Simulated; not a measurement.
# Pb3U, PBE: a self-consistent calculation at fixed positions

Program: an electronic-structure code (development build), plane waves with its own PAW datasets. The cell matches entry 1522379 of the Crystallography Open Database, at 1.007 times its volume per atom.

## Input

Lengths are in Å, energies in eV and positions fractional. Keys for the starting density, mixing and convergence are left out.

```yaml
crystal:
  lattice:
    - [4.802707, 0.0, 0.0]
    - [0.0, 4.802707, 0.0]
    - [0.0, 0.0, 4.802707]
  atoms:
    - { symbol: Pb, position: [0.0, 0.5, 0.5] }
    - { symbol: Pb, position: [0.5, 0.0, 0.5] }
    - { symbol: Pb, position: [0.5, 0.5, 0.0] }
    - { symbol: U, position: [0.0, 0.0, 0.0] }
kpoints:
  mp_grid: { grid: [4, 4, 4], shift: [0.5, 0.5, 0.5] }
magnetization:
  spin_polarized: false
scf:
  occupations: { method: fermi_dirac }
  lower_state_search: "off"
hamiltonian:
  pseudopotentials: { kind: paw }
  xc: pbe
basis:
  ecutwfc: 420
```

## Result

- Free energy: -49809.1260 eV per cell, -12452.2815 eV per atom (its zero depends on the PAW datasets)
- Energy extrapolated to zero smearing: -49808.9839 eV per cell
- Valence electrons: 56
- k-points at the start of the run: 4
- Spin: not polarised

Electrons near each atom are the smooth valence density's integral over a sphere (radii in Å: Pb 1.40, U 1.40). The spheres may overlap, only waves up to 11 Å⁻¹ are summed, and the values aren't ionic charges.

| Atom | Electrons |
|---|---|
| Pb 1 | 12.10 |
| Pb 2 | 12.10 |
| Pb 3 | 12.10 |
| U 4 | 10.83 |

Long-wave Fourier components of the smooth valence density, as the integral over the cell of the density times exp(-iG·r), in electrons:

| h k l | d, Å | Re | Im |
|---|---|---|---|
| 0 0 1 | 4.803 | -1.27 | 0.00 |
| 0 1 0 | 4.803 | -1.27 | 0.00 |
| 1 0 0 | 4.803 | -1.27 | 0.00 |
| 0 1 1 | 3.396 | -1.97 | 0.00 |
| 0 1 -1 | 3.396 | -1.97 | 0.00 |
| 1 0 1 | 3.396 | -1.97 | 0.00 |
| 1 0 -1 | 3.396 | -1.97 | 0.00 |
| 1 1 0 | 3.396 | -1.97 | 0.00 |
| 1 -1 0 | 3.396 | -1.97 | 0.00 |
| 1 1 1 | 2.773 | 25.3 | 0.00 |
| 1 1 -1 | 2.773 | 25.3 | 0.00 |
| 1 -1 1 | 2.773 | 25.3 | 0.00 |
| 1 -1 -1 | 2.773 | 25.3 | 0.00 |
| 0 0 2 | 2.401 | 20.5 | 0.00 |

This state isn't known to be the ground state.
